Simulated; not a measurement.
# In2S4Hg, r2SCAN: a self-consistent calculation at fixed positions

Program: an electronic-structure code (development build), plane waves with its own PAW datasets. The cell is a known structure type with other elements put in, then strained and with its atoms displaced. It was generated, and needn't be a real material.

## Input

Lengths are in Å, energies in eV and positions fractional. Keys for the starting density, mixing and convergence are left out.

```yaml
crystal:
  lattice:
    - [-7.1e-05, 5.643293, 0.003578]
    - [5.874955, -7.1e-05, 0.088881]
    - [2.853615, 2.818236, -5.584747]
  atoms:
    - { symbol: In, position: [0.71014, 0.243392, 0.519528] }
    - { symbol: S, position: [0.360542, 0.35417, 0.697735] }
    - { symbol: S, position: [0.65416, 0.111233, 0.261418] }
    - { symbol: S, position: [0.818395, 0.836376, 0.764248] }
    - { symbol: S, position: [0.161848, 0.652696, 0.29015] }
    - { symbol: In, position: [0.47009, 0.500903, 0.01191] }
    - { symbol: Hg, position: [0.012836, 0.002389, 0.004652] }
kpoints:
  mp_grid: { grid: [4, 4, 3], shift: [0.5, 0.5, 0.0] }
magnetization:
  spin_polarized: false
scf:
  occupations: { method: fermi_dirac }
  lower_state_search: "off"
hamiltonian:
  pseudopotentials: { kind: paw }
  xc: r2scan
basis:
  ecutwfc: 500
```

## Result

- Free energy: -28676.4313 eV per cell, -4096.6330 eV per atom (its zero depends on the PAW datasets)
- Energy extrapolated to zero smearing: -28676.4313 eV per cell
- Valence electrons: 70
- k-points at the start of the run: 24
- Spin: not polarised

Electrons near each atom are the smooth valence density's integral over a sphere (radii in Å: In 1.40, S 1.32, Hg 1.40). The spheres may overlap, only waves up to 11 Å⁻¹ are summed, and the values aren't ionic charges.

| Atom | Electrons |
|---|---|
| In 1 | 11.75 |
| S 2 | 5.56 |
| S 3 | 5.42 |
| S 4 | 5.39 |
| S 5 | 5.19 |
| In 6 | 11.43 |
| Hg 7 | 18.68 |

Long-wave Fourier components of the smooth valence density, as the integral over the cell of the density times exp(-iG·r), in electrons:

| h k l | d, Å | Re | Im |
|---|---|---|---|
| 0 0 1 | 5.629 | 14.5 | -0.09 |
| 0 1 0 | 5.272 | 7.33 | -9.38 |
| 0 1 1 | 5.144 | 8.95 | 9.96 |
| 1 0 0 | 5.048 | 2.71 | 7.21 |
| 1 0 1 | 5.043 | 7.48 | -11.5 |
| 1 -1 0 | 4.069 | 15.2 | 0.39 |
| 1 1 1 | 4.069 | 15.2 | -9.46 |
| 1 1 0 | 3.332 | 28.3 | 14.1 |
| 1 -1 1 | 3.329 | 30.7 | 12.4 |
| 1 -1 -1 | 3.267 | 28.1 | -7.47 |
| 1 1 2 | 3.264 | 29.7 | -11.1 |
| 0 1 -1 | 3.206 | 4.85 | 8.69 |
| 1 0 -1 | 3.127 | 9.21 | -8.06 |
| 1 0 2 | 3.123 | 4.54 | 6.36 |

This state isn't known to be the ground state.
